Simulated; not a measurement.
# Th2Mg4, PBE: a self-consistent calculation at fixed positions

Program: an electronic-structure code (development build), plane waves with its own PAW datasets. The cell is strained, with displaced atoms. It was generated, and needn't be a real material.

## Input

Lengths are in Å, energies in eV and positions fractional. Keys for the starting density, mixing and convergence are left out.

```yaml
crystal:
  lattice:
    - [-0.017746, 4.099562, 4.154545]
    - [4.162848, -0.147002, 4.283801]
    - [4.290835, 4.356806, -0.274989]
  atoms:
    - { symbol: Th, position: [0.999032, 0.040175, 0.007605] }
    - { symbol: Th, position: [0.224698, 0.278589, 0.259485] }
    - { symbol: Mg, position: [0.650982, 0.600835, 0.615209] }
    - { symbol: Mg, position: [0.147437, 0.632092, 0.56531] }
    - { symbol: Mg, position: [0.64296, 0.690022, 0.103847] }
    - { symbol: Mg, position: [0.598946, 0.145383, 0.608617] }
kpoints:
  mp_grid: { grid: [4, 4, 4], shift: [0.0, 0.0, 0.0] }
magnetization:
  spin_polarized: false
scf:
  occupations: { method: methfessel_paxton, width: 0.0236 }
  lower_state_search: "off"
hamiltonian:
  pseudopotentials: { kind: paw }
  xc: pbe
basis:
  ecutwfc: 420
```

## Result

- Free energy: -34161.8448 eV per cell, -5693.6408 eV per atom (its zero depends on the PAW datasets)
- Energy extrapolated to zero smearing: -34161.8448 eV per cell
- Valence electrons: 64
- k-points at the start of the run: 36
- Spin: not polarised

Electrons near each atom are the smooth valence density's integral over a sphere (radii in Å: Th 1.40, Mg 1.40). The spheres may overlap, only waves up to 11 Å⁻¹ are summed, and the values aren't ionic charges.

| Atom | Electrons |
|---|---|
| Th 1 | 8.49 |
| Th 2 | 8.53 |
| Mg 3 | 9.00 |
| Mg 4 | 9.02 |
| Mg 5 | 8.98 |
| Mg 6 | 9.00 |

Long-wave Fourier components of the smooth valence density, as its integral over the cell times exp(-iG·r), in electrons:

| h k l | d, Å | Re | Im |
|---|---|---|---|
| 0 0 1 | 5.212 | -6.85 | 1.06 |
| 0 1 0 | 5.009 | -4.57 | 3.09 |
| 1 0 0 | 4.818 | -3.41 | 4.40 |
| 1 1 1 | 4.793 | -4.35 | -5.58 |
| 1 1 0 | 4.341 | -3.22 | -0.57 |
| 1 0 1 | 4.287 | -0.72 | -0.85 |
| 0 1 1 | 4.233 | 6.75 | -0.06 |
| 0 1 -1 | 3.202 | 8.89 | 1.80 |
| 1 0 -1 | 3.080 | 8.63 | 5.21 |
| 1 1 2 | 3.048 | 6.27 | 4.76 |
| 1 2 1 | 2.983 | 4.51 | -8.38 |
| 1 -1 0 | 2.977 | 6.59 | 0.64 |
| 2 1 1 | 2.918 | 5.61 | -1.54 |
| 1 1 -1 | 2.709 | 5.47 | -16.8 |

This state isn't known to be the ground state.
